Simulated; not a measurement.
# Rb4Br12Mn4Cl, a composed functional: a self-consistent calculation at fixed positions

Program: an electronic-structure code (development build), plane waves with its own PAW datasets. The cell is a crystal's, with a point defect. It was generated, and needn't be a real material.

## Input

Lengths are in Å, energies in eV and positions fractional. Keys for the starting density, mixing and convergence are left out.

```yaml
crystal:
  lattice:
    - [4.110074, 6.710747, 0.039549]
    - [-3.756226, 6.506453, -0.032955]
    - [0.127149, 0.006676, 13.074867]
  atoms:
    - { symbol: Rb, position: [0.306925, 0.350209, 0.382029] }
    - { symbol: Rb, position: [0.324233, 0.330856, 0.867535] }
    - { symbol: Rb, position: [0.652809, 0.660819, 0.133129] }
    - { symbol: Rb, position: [0.666652, 0.675277, 0.622622] }
    - { symbol: Br, position: [0.164351, 0.162947, 0.121137] }
    - { symbol: Br, position: [0.148301, 0.14689, 0.625047] }
    - { symbol: Br, position: [0.824635, 0.33063, 0.374881] }
    - { symbol: Br, position: [0.85494, 0.308088, 0.878399] }
    - { symbol: Br, position: [0.658165, 0.177447, 0.12508] }
    - { symbol: Br, position: [0.679881, 0.176099, 0.625522] }
    - { symbol: Br, position: [0.844913, 0.836661, 0.388302] }
    - { symbol: Br, position: [0.829294, 0.84817, 0.872442] }
    - { symbol: Br, position: [0.16153, 0.699057, 0.139223] }
    - { symbol: Br, position: [0.189378, 0.670407, 0.620158] }
    - { symbol: Br, position: [0.348546, 0.838049, 0.383786] }
    - { symbol: Br, position: [0.324036, 0.826318, 0.885494] }
    - { symbol: Mn, position: [0.997893, 0.977469, 0.007044] }
    - { symbol: Mn, position: [0.999218, 0.987781, 0.497602] }
    - { symbol: Mn, position: [0.014195, 0.975556, 0.245986] }
    - { symbol: Mn, position: [0.014365, 0.983991, 0.750931] }
    - { symbol: Cl, position: [0.243701, 0.364095, 0.616659] }
kpoints:
  mp_grid: { grid: [3, 3, 2], shift: [0.5, 0.0, 0.0] }
magnetization:
  spin_polarized: false
scf:
  occupations: { method: fermi_dirac, width: 0.0858 }
  lower_state_search: "off"
hamiltonian:
  pseudopotentials: { kind: paw }
  xc:
    exchange: { pbe: { weight: 1.0, kappa: 1.259, mu: 0.1563 } }
    correlation: { pbe: { weight: 1.0, beta: 0.0798 } }
basis:
  ecutwfc: 420
```

## Result

- Free energy: -62467.3229 eV per cell, -2974.6344 eV per atom (its zero depends on the PAW datasets)
- Energy extrapolated to zero smearing: -62466.9498 eV per cell
- Valence electrons: 187
- k-points at the start of the run: 10
- Spin: not polarised

Electrons near each atom are the smooth valence density's integral over a sphere (radii in Å: Rb 1.40, Br 1.40, Mn 1.40, Cl 1.28). The spheres may overlap, only waves up to 11 Å⁻¹ are summed, and the values aren't ionic charges.

| Atom | Electrons |
|---|---|
| Rb 1 | 7.44 |
| Rb 2 | 7.43 |
| Rb 3 | 7.43 |
| Rb 4 | 7.43 |
| Br 5 | 6.03 |
| Br 6 | 6.38 |
| Br 7 | 6.03 |
| Br 8 | 6.04 |
| Br 9 | 6.02 |
| Br 10 | 6.05 |
| Br 11 | 6.08 |
| Br 12 | 6.06 |
| Br 13 | 6.18 |
| Br 14 | 6.31 |
| Br 15 | 6.03 |
| Br 16 | 6.04 |
| Mn 17 | 13.99 |
| Mn 18 | 14.07 |
| Mn 19 | 14.08 |
| Mn 20 | 14.03 |
| Cl 21 | 6.62 |

Long-wave Fourier components of the smooth valence density, as the integral over the cell of the density times exp(-iG·r), in electrons:

| h k l | d, Å | Re | Im |
|---|---|---|---|
| 0 0 1 | 13.073 | -6.22 | 3.63 |
| 1 0 0 | 6.914 | 54.0 | -9.29 |
| 1 1 0 | 6.602 | 51.8 | 5.64 |
| 0 1 0 | 6.601 | 49.9 | 2.08 |
| 0 0 2 | 6.537 | 2.06 | -7.14 |
| 1 0 1 | 6.155 | 3.88 | 4.11 |
| 1 0 -1 | 6.070 | -3.69 | 3.59 |
| 0 1 -1 | 5.930 | -0.40 | 4.32 |
| 1 1 1 | 5.894 | 1.55 | -5.87 |
| 1 1 -1 | 5.892 | 6.46 | 1.33 |
| 0 1 1 | 5.855 | 9.32 | 0.81 |
| 1 0 2 | 4.790 | 0.22 | 2.12 |
| 1 0 -2 | 4.711 | -0.07 | 0.89 |
| 0 1 -2 | 4.682 | -0.63 | -1.99 |

This state isn't known to be the ground state. Spin polarisation was switched off, and a magnetic state may lie much lower.
